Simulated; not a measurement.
# Sb2P2O10, PBE: a self-consistent calculation at fixed positions

Program: an electronic-structure code (development build), plane waves with its own PAW datasets. The cell matches entry 1530584 of the Crystallography Open Database, at 0.973 times its volume per atom.

## Input

Lengths are in Å, energies in eV and positions fractional. Keys for the starting density, mixing and convergence are left out.

```yaml
crystal:
  lattice:
    - [3.364841, 3.980234, 0.0]
    - [3.364841, -3.980234, 0.0]
    - [3.049921, 0.0, -6.28105]
  atoms:
    - { symbol: Sb, position: [0.0, 0.0, 0.0] }
    - { symbol: Sb, position: [0.0, 0.0, 0.5] }
    - { symbol: P, position: [0.3348, 0.6652, 0.75] }
    - { symbol: P, position: [0.6652, 0.3348, 0.25] }
    - { symbol: O, position: [0.8635, 0.3133, 0.3746] }
    - { symbol: O, position: [0.6867, 0.1365, 0.1254] }
    - { symbol: O, position: [0.1365, 0.6867, 0.6254] }
    - { symbol: O, position: [0.3133, 0.8635, 0.8746] }
    - { symbol: O, position: [0.6288, 0.7408, 0.5988] }
    - { symbol: O, position: [0.2592, 0.3712, 0.9012] }
    - { symbol: O, position: [0.3712, 0.2592, 0.4012] }
    - { symbol: O, position: [0.7408, 0.6288, 0.0988] }
    - { symbol: O, position: [0.9105, 0.0895, 0.75] }
    - { symbol: O, position: [0.0895, 0.9105, 0.25] }
kpoints:
  mp_grid: { grid: [4, 4, 3], shift: [0.5, 0.5, 0.0] }
magnetization:
  spin_polarized: false
scf:
  occupations: { method: fermi_dirac, width: 0.0602 }
  lower_state_search: "off"
hamiltonian:
  pseudopotentials: { kind: paw }
  xc: pbe
basis:
  ecutwfc: 420
```

## Result

- Free energy: -20153.4290 eV per cell, -1439.5306 eV per atom (its zero depends on the PAW datasets)
- Energy extrapolated to zero smearing: -20153.4290 eV per cell
- Valence electrons: 100
- k-points at the start of the run: 16
- Spin: not polarised

Electrons near each atom are the smooth valence density's integral over a sphere (radii in Å: Sb 1.40, P 1.39, O 0.95). The spheres may overlap, only waves up to 11 Å⁻¹ are summed, and the values aren't ionic charges.

| Atom | Electrons |
|---|---|
| Sb 1 | 14.18 |
| Sb 2 | 14.18 |
| P 3 | 10.21 |
| P 4 | 10.21 |
| O 5 | 5.98 |
| O 6 | 5.98 |
| O 7 | 5.98 |
| O 8 | 5.98 |
| O 9 | 6.00 |
| O 10 | 6.00 |
| O 11 | 6.00 |
| O 12 | 6.00 |
| O 13 | 5.85 |
| O 14 | 5.85 |

Long-wave Fourier components of the smooth valence density, as its integral over the cell times exp(-iG·r), in electrons:

| h k l | d, Å | Re | Im |
|---|---|---|---|
| 0 1 0 | 4.819 | 23.8 | 0.00 |
| 1 0 0 | 4.819 | 23.8 | 0.00 |
| 0 1 1 | 4.691 | -11.3 | 0.00 |
| 1 0 1 | 4.691 | 11.3 | 0.00 |
| 1 -1 0 | 3.980 | 18.9 | 0.00 |
| 1 -1 1 | 3.362 | -14.9 | 0.00 |
| 1 -1 -1 | 3.362 | 14.9 | 0.00 |
| 0 1 -1 | 3.308 | 12.9 | 0.00 |
| 1 0 -1 | 3.308 | -12.9 | 0.00 |
| 1 0 2 | 3.186 | 26.2 | 0.00 |
| 0 1 2 | 3.186 | 26.2 | 0.00 |
| 0 0 2 | 3.140 | 11.0 | 0.00 |
| 1 1 0 | 3.027 | 25.3 | 0.00 |
| 1 1 2 | 2.903 | 4.78 | 0.00 |

This state isn't known to be the ground state.
